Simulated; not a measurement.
# TbSi, a composed functional: a self-consistent calculation at fixed positions

Program: an electronic-structure code (development build), plane waves with its own PAW datasets. The cell is a known structure type with other elements put in, at an estimated volume. It was generated, and needn't be a real material.

## Input

Lengths are in Å, energies in eV and positions fractional. Keys for the starting density, mixing and convergence are left out.

```yaml
crystal:
  lattice:
    - [0.0, 2.795666, 2.795666]
    - [2.795666, 0.0, 2.795666]
    - [2.795666, 2.795666, 0.0]
  atoms:
    - { symbol: Tb, position: [0.0, 0.0, 0.0] }
    - { symbol: Si, position: [0.5, 0.5, 0.5] }
kpoints:
  mp_grid: { grid: [6, 6, 6], shift: [0.0, 0.0, 0.0] }
magnetization:
  spin_polarized: false
scf:
  occupations: { method: fermi_dirac }
  lower_state_search: "off"
hamiltonian:
  pseudopotentials: { kind: paw }
  xc: { exchange: { slater: 0.43, rpw86: 0.57 }, correlation: pbe }
basis:
  ecutwfc: 420
```

## Result

- Free energy: -10478.4034 eV per cell, -5239.2017 eV per atom (its zero depends on the PAW datasets)
- Energy extrapolated to zero smearing: -10478.0258 eV per cell
- Valence electrons: 23
- k-points at the start of the run: 16
- Spin: not polarised

Electrons near each atom are the smooth valence density's integral over a sphere (radii in Å: Tb 1.40, Si 1.40). The spheres may overlap, only waves up to 11 Å⁻¹ are summed, and the values aren't ionic charges.

| Atom | Electrons |
|---|---|
| Tb 1 | 16.98 |
| Si 2 | 3.36 |

Long-wave Fourier components of the smooth valence density, as its integral over the cell times exp(-iG·r), in electrons:

| h k l | d, Å | Re | Im |
|---|---|---|---|
| 0 0 1 | 3.228 | 10.9 | 0.00 |
| 0 1 0 | 3.228 | 10.9 | 0.00 |
| 1 0 0 | 3.228 | 10.9 | 0.00 |
| 1 1 1 | 3.228 | 10.9 | 0.00 |
| 0 1 1 | 2.796 | 11.8 | 0.00 |
| 1 0 1 | 2.796 | 11.8 | 0.00 |
| 1 1 0 | 2.796 | 11.8 | 0.00 |
| 0 1 -1 | 1.977 | 7.55 | 0.00 |
| 1 0 -1 | 1.977 | 7.55 | 0.00 |
| 1 1 2 | 1.977 | 7.55 | 0.00 |
| 1 2 1 | 1.977 | 7.55 | 0.00 |
| 1 -1 0 | 1.977 | 7.55 | 0.00 |
| 2 1 1 | 1.977 | 7.55 | 0.00 |
| 0 1 2 | 1.686 | 6.03 | 0.00 |

This state isn't known to be the ground state.
